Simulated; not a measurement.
# PtCoTe6, PBE: a self-consistent calculation at fixed positions

Program: an electronic-structure code (development build), plane waves with its own PAW datasets. The cell is a known structure type with other elements put in, then strained and with its atoms displaced. It was generated, and needn't be a real material.

## Input

Lengths are in Å, energies in eV and positions fractional. Keys for the starting density, mixing and convergence are left out.

```yaml
crystal:
  lattice:
    - [6.64864, 0.181137, -0.000217]
    - [-3.167451, 6.227989, 0.065509]
    - [-0.10478, -4.14284, 5.799789]
  atoms:
    - { symbol: Pt, position: [0.005956, 0.997184, 0.999684] }
    - { symbol: Co, position: [0.499058, 0.997661, 0.501956] }
    - { symbol: Te, position: [0.234875, 0.885008, 0.760725] }
    - { symbol: Te, position: [0.872749, 0.107954, 0.753052] }
    - { symbol: Te, position: [0.633824, 0.509129, 0.750021] }
    - { symbol: Te, position: [0.762796, 0.119072, 0.249618] }
    - { symbol: Te, position: [0.13072, 0.890354, 0.248184] }
    - { symbol: Te, position: [0.350995, 0.485339, 0.249186] }
kpoints:
  mp_grid: { grid: [3, 4, 3], shift: [0.0, 0.0, 0.0] }
magnetization:
  spin_polarized: false
scf:
  occupations: { method: fermi_dirac }
  lower_state_search: "off"
hamiltonian:
  pseudopotentials: { kind: paw }
  xc: pbe
basis:
  ecutwfc: 420
```

## Result

- Free energy: -59526.0034 eV per cell, -7440.7504 eV per atom (its zero depends on the PAW datasets)
- Energy extrapolated to zero smearing: -59525.8693 eV per cell
- Valence electrons: 131
- k-points at the start of the run: 19
- Spin: not polarised

Electrons near each atom are the smooth valence density's integral over a sphere (radii in Å: Pt 1.40, Co 1.39, Te 1.40). The spheres may overlap, only waves up to 11 Å⁻¹ are summed, and the values aren't ionic charges.

| Atom | Electrons |
|---|---|
| Pt 1 | 17.56 |
| Co 2 | 16.54 |
| Te 3 | 14.12 |
| Te 4 | 14.07 |
| Te 5 | 13.95 |
| Te 6 | 14.03 |
| Te 7 | 14.09 |
| Te 8 | 13.97 |

Long-wave Fourier components of the smooth valence density, as its integral over the cell times exp(-iG·r), in electrons:

| h k l | d, Å | Re | Im |
|---|---|---|---|
| 0 1 -1 | 5.896 | 4.03 | 0.07 |
| 0 0 1 | 5.842 | 1.42 | 0.19 |
| 1 0 0 | 5.701 | 3.84 | -1.65 |
| 1 -1 0 | 5.486 | 4.09 | -0.50 |
| 0 1 0 | 5.176 | 43.5 | -0.11 |
| 1 0 -1 | 4.933 | 42.7 | -0.55 |
| 1 -1 1 | 4.787 | 42.1 | -0.23 |
| 1 1 -1 | 3.641 | -2.46 | -1.32 |
| 0 1 -2 | 3.562 | 15.6 | -0.03 |
| 1 0 1 | 3.557 | 15.5 | -1.66 |
| 1 -1 -1 | 3.505 | 14.4 | -2.25 |
| 1 -2 1 | 3.473 | -2.69 | -1.12 |
| 2 -1 0 | 3.321 | -3.09 | -1.04 |
| 0 2 -1 | 3.118 | -4.07 | -0.38 |

This state isn't known to be the ground state.
